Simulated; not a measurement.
# Er4Ni4, PBE: a self-consistent calculation at fixed positions

Program: an electronic-structure code (development build), plane waves with its own PAW datasets. The cell is strained, with displaced atoms. It was generated, and needn't be a real material.

## Input

Lengths are in Å, energies in eV and positions fractional. Keys for the starting density, mixing and convergence are left out.

```yaml
crystal:
  lattice:
    - [7.011854, 0.010311, -0.261264]
    - [0.006078, 3.972053, 0.092023]
    - [-0.202208, 0.120836, 5.364244]
  atoms:
    - { symbol: Er, position: [0.170718, 0.214604, 0.160785] }
    - { symbol: Er, position: [0.301942, 0.737588, 0.64333] }
    - { symbol: Er, position: [0.690298, 0.279955, 0.340216] }
    - { symbol: Er, position: [0.809436, 0.781809, 0.868918] }
    - { symbol: Ni, position: [0.018465, 0.211557, 0.614744] }
    - { symbol: Ni, position: [0.466546, 0.761424, 0.102998] }
    - { symbol: Ni, position: [0.518872, 0.272828, 0.88954] }
    - { symbol: Ni, position: [0.980869, 0.756867, 0.372102] }
kpoints:
  mp_grid: { grid: [3, 5, 4], shift: [0.0, 0.0, 0.5] }
magnetization:
  spin_polarized: true
scf:
  occupations: { method: gaussian, width: 0.0426 }
hamiltonian:
  pseudopotentials: { kind: paw }
  xc: pbe
basis:
  ecutwfc: 420
```

## Result

- Free energy: -71709.5078 eV per cell, -8963.6885 eV per atom (its zero depends on the PAW datasets)
- Energy extrapolated to zero smearing: -71709.4987 eV per cell
- Valence electrons: 160
- k-points at the start of the run: 30
- Spin: collinear
- Total spin moment of the cell: about 10.7 μB

Electrons near each atom are the smooth valence density's integral over a sphere (radii in Å: Er 1.40, Ni 1.38). The spheres may overlap, only waves up to 11 Å⁻¹ are summed, and the values aren't ionic charges. The spin moments are the program's own, from other spheres that don't overlap.

| Atom | Electrons | Spin moment, μB |
|---|---|---|
| Er 1 | 20.09 | 2.63 |
| Er 2 | 20.13 | 2.63 |
| Er 3 | 20.09 | 2.63 |
| Er 4 | 20.04 | 2.62 |
| Ni 5 | 17.88 | 0.05 |
| Ni 6 | 17.85 | 0.05 |
| Ni 7 | 17.84 | 0.05 |
| Ni 8 | 17.96 | 0.06 |

Long-wave Fourier components of the smooth valence density, as its integral over the cell times exp(-iG·r), in electrons:

| h k l | d, Å | Re | Im |
|---|---|---|---|
| 1 0 0 | 6.997 | 3.38 | -0.75 |
| 0 0 1 | 5.349 | 3.01 | -3.66 |
| 1 0 -1 | 4.412 | -32.2 | 6.43 |
| 1 0 1 | 4.104 | -29.4 | 0.28 |
| 0 1 0 | 3.969 | 5.85 | 0.87 |
| 2 0 0 | 3.498 | 11.5 | -1.10 |
| 1 1 0 | 3.461 | 12.2 | -3.08 |
| 1 -1 0 | 3.444 | 6.62 | -1.95 |
| 0 1 1 | 3.260 | -8.89 | 2.60 |
| 0 1 -1 | 3.120 | 13.0 | 1.11 |
| 2 0 -1 | 3.034 | 25.4 | 3.18 |
| 1 -1 -1 | 3.002 | 31.4 | -1.92 |
| 1 1 1 | 2.909 | -32.7 | 3.36 |
| 1 1 -1 | 2.902 | -19.7 | -1.19 |

This state isn't known to be the ground state. An open f shell has many self-consistent states, and a run often ends in a higher one.
